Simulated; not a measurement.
# ClLuO4Bi4Sr2Ag2, r2SCAN: a self-consistent calculation at fixed positions

Program: an electronic-structure code (development build), plane waves with its own PAW datasets. The cell is a stack of two films. It was generated, and needn't be a real material.

## Input

Lengths are in Å, energies in eV and positions fractional. Keys for the starting density, mixing and convergence are left out.

```yaml
crystal:
  lattice:
    - [5.014614, 0.00828, -0.008711]
    - [-0.01396, -8.798007, -0.189468]
    - [-0.012732, 0.164259, 7.271648]
  atoms:
    - { symbol: Cl, position: [0.232772, 0.735658, 0.11173] }
    - { symbol: Lu, position: [0.244986, 0.239584, 0.132075] }
    - { symbol: O, position: [0.977605, 0.369085, 0.280507] }
    - { symbol: O, position: [0.462635, 0.387244, 0.304554] }
    - { symbol: O, position: [0.981221, 0.067148, 0.275393] }
    - { symbol: O, position: [0.462262, 0.072902, 0.272242] }
    - { symbol: Bi, position: [0.728738, 0.520909, 0.097384] }
    - { symbol: Bi, position: [0.73748, 0.951256, 0.094613] }
    - { symbol: Sr, position: [0.261408, 0.461658, 0.688406] }
    - { symbol: Sr, position: [0.269567, 0.96158, 0.674748] }
    - { symbol: Ag, position: [0.789387, 0.712735, 0.520214] }
    - { symbol: Ag, position: [0.779996, 0.215787, 0.856782] }
    - { symbol: Bi, position: [0.732594, 0.199627, 0.511848] }
    - { symbol: Bi, position: [0.769719, 0.686629, 0.846622] }
kpoints:
  mp_grid: { grid: [4, 2, 3], shift: [0.5, 0.0, 0.5] }
magnetization:
  spin_polarized: false
scf:
  occupations: { method: gaussian, width: 0.0927 }
  lower_state_search: "off"
hamiltonian:
  pseudopotentials: { kind: paw }
  xc: r2scan
basis:
  ecutwfc: 500
```

## Result

- Free energy: -90060.2696 eV per cell, -6432.8764 eV per atom (its zero depends on the PAW datasets)
- Energy extrapolated to zero smearing: -90060.2646 eV per cell
- Valence electrons: 174
- k-points at the start of the run: 12
- Spin: not polarised

Electrons near each atom are the smooth valence density's integral over a sphere (radii in Å: Cl 1.28, Lu 1.40, O 0.95, Bi 1.40, Sr 1.40, Ag 1.40). The spheres may overlap, only waves up to 11 Å⁻¹ are summed, and the values aren't ionic charges.

| Atom | Electrons |
|---|---|
| Cl 1 | 6.23 |
| Lu 2 | 23.30 |
| O 3 | 5.63 |
| O 4 | 5.61 |
| O 5 | 5.69 |
| O 6 | 5.68 |
| Bi 7 | 12.95 |
| Bi 8 | 12.97 |
| Sr 9 | 7.98 |
| Sr 10 | 7.95 |
| Ag 11 | 18.15 |
| Ag 12 | 18.21 |
| Bi 13 | 12.75 |
| Bi 14 | 13.41 |

Long-wave Fourier components of the smooth valence density, as its integral over the cell times exp(-iG·r), in electrons:

| h k l | d, Å | Re | Im |
|---|---|---|---|
| 0 1 0 | 8.791 | 1.12 | -24.7 |
| 0 0 1 | 7.266 | 18.1 | -15.5 |
| 0 1 -1 | 5.726 | 19.4 | -7.66 |
| 0 1 1 | 5.483 | -19.1 | -15.9 |
| 1 0 0 | 5.015 | 4.86 | 35.5 |
| 0 2 0 | 4.396 | -31.8 | -19.4 |
| 1 -1 0 | 4.362 | 19.7 | -4.57 |
| 1 1 0 | 4.349 | -20.3 | -0.18 |
| 1 0 -1 | 4.134 | 19.3 | -7.06 |
| 1 0 1 | 4.120 | -19.1 | -1.69 |
| 0 2 -1 | 3.837 | -7.60 | 9.54 |
| 1 1 -1 | 3.774 | -3.02 | -22.1 |
| 1 -1 1 | 3.771 | 5.48 | -11.7 |
| 1 -1 -1 | 3.709 | 6.22 | 23.0 |

This state isn't known to be the ground state.
